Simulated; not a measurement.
# Sr4Mg8, PBE: a self-consistent calculation at fixed positions

Program: an electronic-structure code (development build), plane waves with its own PAW datasets. The cell is strained, with displaced atoms. It was generated, and needn't be a real material.

## Input

Lengths are in Å, energies in eV and positions fractional. Keys for the starting density, mixing and convergence are left out.

```yaml
crystal:
  lattice:
    - [6.618598, 0.038251, -0.093238]
    - [-3.276172, 5.622441, 0.079291]
    - [-0.150293, 0.060811, 10.72882]
  atoms:
    - { symbol: Sr, position: [0.264061, 0.552833, 0.066851] }
    - { symbol: Sr, position: [0.707554, 0.363349, 0.580098] }
    - { symbol: Sr, position: [0.406416, 0.769656, 0.425453] }
    - { symbol: Sr, position: [0.721459, 0.344035, 0.907529] }
    - { symbol: Mg, position: [0.951667, 0.978403, 0.979232] }
    - { symbol: Mg, position: [0.996024, 0.033919, 0.500628] }
    - { symbol: Mg, position: [0.785038, 0.558979, 0.236396] }
    - { symbol: Mg, position: [0.20823, 0.87864, 0.74568] }
    - { symbol: Mg, position: [0.366401, 0.205744, 0.255836] }
    - { symbol: Mg, position: [0.175943, 0.377592, 0.760285] }
    - { symbol: Mg, position: [0.843973, 0.25041, 0.269807] }
    - { symbol: Mg, position: [0.63678, 0.870312, 0.778077] }
kpoints:
  mp_grid: { grid: [3, 3, 2], shift: [0.0, 0.0, 0.0] }
magnetization:
  spin_polarized: false
scf:
  occupations: { method: fermi_dirac }
  lower_state_search: "off"
hamiltonian:
  pseudopotentials: { kind: paw }
  xc: pbe
basis:
  ecutwfc: 420
```

## Result

- Free energy: -29565.4114 eV per cell, -2463.7843 eV per atom (its zero depends on the PAW datasets)
- Energy extrapolated to zero smearing: -29565.2835 eV per cell
- Valence electrons: 120
- k-points at the start of the run: 10
- Spin: not polarised

Electrons near each atom are the smooth valence density's integral over a sphere (radii in Å: Sr 1.40, Mg 1.40). The spheres may overlap, only waves up to 11 Å⁻¹ are summed, and the values aren't ionic charges.

| Atom | Electrons |
|---|---|
| Sr 1 | 8.03 |
| Sr 2 | 8.01 |
| Sr 3 | 7.97 |
| Sr 4 | 8.04 |
| Mg 5 | 8.82 |
| Mg 6 | 8.76 |
| Mg 7 | 9.00 |
| Mg 8 | 8.82 |
| Mg 9 | 8.88 |
| Mg 10 | 8.84 |
| Mg 11 | 9.00 |
| Mg 12 | 8.89 |

Long-wave Fourier components of the smooth valence density, as its integral over the cell times exp(-iG·r), in electrons:

| h k l | d, Å | Re | Im |
|---|---|---|---|
| 0 0 1 | 10.725 | 1.08 | 2.82 |
| 1 0 0 | 5.737 | 8.29 | 5.66 |
| 1 -1 0 | 5.678 | -1.37 | 3.23 |
| 0 1 0 | 5.641 | 2.13 | -10.5 |
| 0 0 2 | 5.362 | -17.9 | 8.16 |
| 1 0 -1 | 5.098 | -2.51 | -1.97 |
| 1 -1 -1 | 5.082 | 12.5 | 3.42 |
| 1 0 1 | 5.020 | 10.2 | 2.23 |
| 0 1 1 | 5.017 | -16.4 | 11.3 |
| 0 1 -1 | 4.969 | 3.53 | -9.83 |
| 1 -1 1 | 4.957 | -6.35 | 2.89 |
| 1 -1 -2 | 3.958 | 16.2 | 9.61 |
| 1 0 -2 | 3.954 | 13.6 | 5.28 |
| 0 1 2 | 3.909 | 7.69 | 16.0 |

This state isn't known to be the ground state.
